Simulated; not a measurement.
# Ba2CaTeO6, a composed functional: a self-consistent calculation at fixed positions

Program: an electronic-structure code (development build), plane waves with its own PAW datasets. The cell is strained, with displaced atoms. It was generated, and needn't be a real material.

## Input

Lengths are in Å, energies in eV and positions fractional. Keys for the starting density, mixing and convergence are left out.

```yaml
crystal:
  lattice:
    - [0.061421, 4.232449, 4.185375]
    - [4.244249, 0.046321, 4.200475]
    - [4.267119, 4.270419, 0.023451]
  atoms:
    - { symbol: Ba, position: [0.222472, 0.23831, 0.229224] }
    - { symbol: Ba, position: [0.791842, 0.766316, 0.704176] }
    - { symbol: Ca, position: [0.99342, 0.95936, 0.038759] }
    - { symbol: Te, position: [0.512454, 0.519996, 0.47195] }
    - { symbol: O, position: [0.675002, 0.280276, 0.297224] }
    - { symbol: O, position: [0.27672, 0.692597, 0.293622] }
    - { symbol: O, position: [0.284035, 0.742001, 0.736209] }
    - { symbol: O, position: [0.730476, 0.265301, 0.695515] }
    - { symbol: O, position: [0.248011, 0.228941, 0.739222] }
    - { symbol: O, position: [0.706107, 0.7364, 0.295599] }
kpoints:
  mp_grid: { grid: [4, 4, 4], shift: [0.0, 0.5, 0.0] }
magnetization:
  spin_polarized: false
scf:
  occupations: { method: fermi_dirac }
  lower_state_search: "off"
hamiltonian:
  pseudopotentials: { kind: paw }
  xc:
    exchange: { pbe: { weight: 1.0, kappa: 1.243, mu: 0.1483 } }
    correlation: pbesol
basis:
  ecutwfc: 420
```

## Result

- Free energy: -23901.3521 eV per cell, -2390.1352 eV per atom (its zero depends on the PAW datasets)
- Energy extrapolated to zero smearing: -23901.3521 eV per cell
- Valence electrons: 82
- k-points at the start of the run: 32
- Spin: not polarised

Electrons near each atom are the smooth valence density's integral over a sphere (radii in Å: Ba 1.40, Ca 1.40, Te 1.40, O 0.95). The spheres may overlap, only waves up to 11 Å⁻¹ are summed, and the values aren't ionic charges.

| Atom | Electrons |
|---|---|
| Ba 1 | 7.37 |
| Ba 2 | 7.39 |
| Ca 3 | 8.81 |
| Te 4 | 16.16 |
| O 5 | 5.83 |
| O 6 | 5.86 |
| O 7 | 5.65 |
| O 8 | 5.74 |
| O 9 | 5.58 |
| O 10 | 5.92 |

Long-wave Fourier components of the smooth valence density, as its integral over the cell times exp(-iG·r), in electrons:

| h k l | d, Å | Re | Im |
|---|---|---|---|
| 1 1 1 | 4.913 | -8.86 | -0.04 |
| 0 0 1 | 4.877 | -13.1 | -3.64 |
| 0 1 0 | 4.842 | -7.23 | 3.06 |
| 1 0 0 | 4.819 | -8.59 | 0.38 |
| 1 0 1 | 4.228 | 19.2 | -1.62 |
| 0 1 1 | 4.224 | 18.6 | 2.04 |
| 1 1 0 | 4.181 | 18.1 | -0.54 |
| 1 1 2 | 3.018 | 13.3 | 2.94 |
| 1 2 1 | 2.985 | 11.7 | 2.44 |
| 2 1 1 | 2.975 | 12.0 | -2.68 |
| 0 1 -1 | 2.970 | 12.6 | -3.85 |
| 1 -1 0 | 2.959 | 13.8 | -0.96 |
| 1 0 -1 | 2.958 | 13.3 | -6.81 |
| 1 2 2 | 2.566 | -0.02 | -0.35 |

This state isn't known to be the ground state.
